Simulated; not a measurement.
# Ca6Mg5Si4, r2SCAN: a self-consistent calculation at fixed positions

Program: an electronic-structure code (development build), plane waves with its own PAW datasets. The system is an isolated atom, molecule or cluster in a periodic box.

## Input

Lengths are in Å, energies in eV and positions fractional. Keys for the starting density, mixing and convergence are left out.

```yaml
crystal:
  lattice:
    - [13.704434, 0.0, 0.0]
    - [0.0, 13.544344, 0.0]
    - [0.0, 0.0, 15.634393]
  atoms:
    - { symbol: Ca, position: [0.648077581, 0.294995859, 0.421101368] }
    - { symbol: Mg, position: [0.679621485, 0.489358232, 0.744439999] }
    - { symbol: Ca, position: [0.543992448, 0.307845974, 0.6406243] }
    - { symbol: Ca, position: [0.708450166, 0.580867964, 0.39924111] }
    - { symbol: Ca, position: [0.461544173, 0.575868831, 0.693122028] }
    - { symbol: Si, position: [0.688678933, 0.453907503, 0.572184774] }
    - { symbol: Si, position: [0.344167189, 0.411300529, 0.583409093] }
    - { symbol: Si, position: [0.47408947, 0.705004141, 0.520404013] }
    - { symbol: Mg, position: [0.512226243, 0.498744898, 0.499746024] }
    - { symbol: Mg, position: [0.654056188, 0.655753399, 0.591514547] }
    - { symbol: Ca, position: [0.373638173, 0.304199218, 0.403755887] }
    - { symbol: Ca, position: [0.291549834, 0.575543882, 0.449501452] }
    - { symbol: Si, position: [0.523690804, 0.456646192, 0.329124649] }
    - { symbol: Mg, position: [0.340155501, 0.495806799, 0.255560001] }
    - { symbol: Mg, position: [0.48356478, 0.661075202, 0.343888552] }
kpoints:
  mp_grid: { grid: [1, 1, 1], shift: [0.0, 0.0, 0.0] }
magnetization:
  spin_polarized: false
scf:
  occupations: { method: fermi_dirac }
  lower_state_search: "off"
hamiltonian:
  pseudopotentials: { kind: paw }
  xc: r2scan
basis:
  ecutwfc: 500
```

## Result

- Free energy: -23108.0540 eV per cell, -1540.5369 eV per atom (its zero depends on the PAW datasets)
- Energy extrapolated to zero smearing: -23107.8971 eV per cell
- Valence electrons: 126
- k-points at the start of the run: 1
- Spin: not polarised

Electrons near each atom are the smooth valence density's integral over a sphere (radii in Å: Ca 1.40, Mg 1.40, Si 1.40). The spheres may overlap, only waves up to 11 Å⁻¹ are summed, and the values aren't ionic charges.

| Atom | Electrons |
|---|---|
| Ca 1 | 8.30 |
| Mg 2 | 8.75 |
| Ca 3 | 8.32 |
| Ca 4 | 8.32 |
| Ca 5 | 8.32 |
| Si 6 | 3.07 |
| Si 7 | 2.92 |
| Si 8 | 2.93 |
| Mg 9 | 8.99 |
| Mg 10 | 8.80 |
| Ca 11 | 8.29 |
| Ca 12 | 8.32 |
| Si 13 | 3.04 |
| Mg 14 | 8.74 |
| Mg 15 | 8.77 |

Long-wave Fourier components of the smooth valence density, as its integral over the cell times exp(-iG·r), in electrons:

| h k l | d, Å | Re | Im |
|---|---|---|---|
| 0 0 1 | 15.634 | -79.7 | -4.25 |
| 1 0 0 | 13.704 | -81.6 | 9.77 |
| 0 1 0 | 13.544 | -86.4 | 1.09 |
| 1 0 1 | 10.306 | 32.8 | -6.88 |
| 1 0 -1 | 10.306 | 70.6 | -7.98 |
| 0 1 1 | 10.237 | 51.0 | 1.19 |
| 0 1 -1 | 10.237 | 49.9 | -1.42 |
| 1 1 0 | 9.633 | 52.0 | -4.82 |
| 1 -1 0 | 9.633 | 54.8 | -4.84 |
| 1 1 1 | 8.201 | -15.1 | 2.88 |
| 1 1 -1 | 8.201 | -44.4 | 1.34 |
| 1 -1 1 | 8.201 | -15.6 | 5.56 |
| 1 -1 -1 | 8.201 | -50.2 | 3.85 |
| 0 0 2 | 7.817 | 6.16 | 10.5 |

This state isn't known to be the ground state.
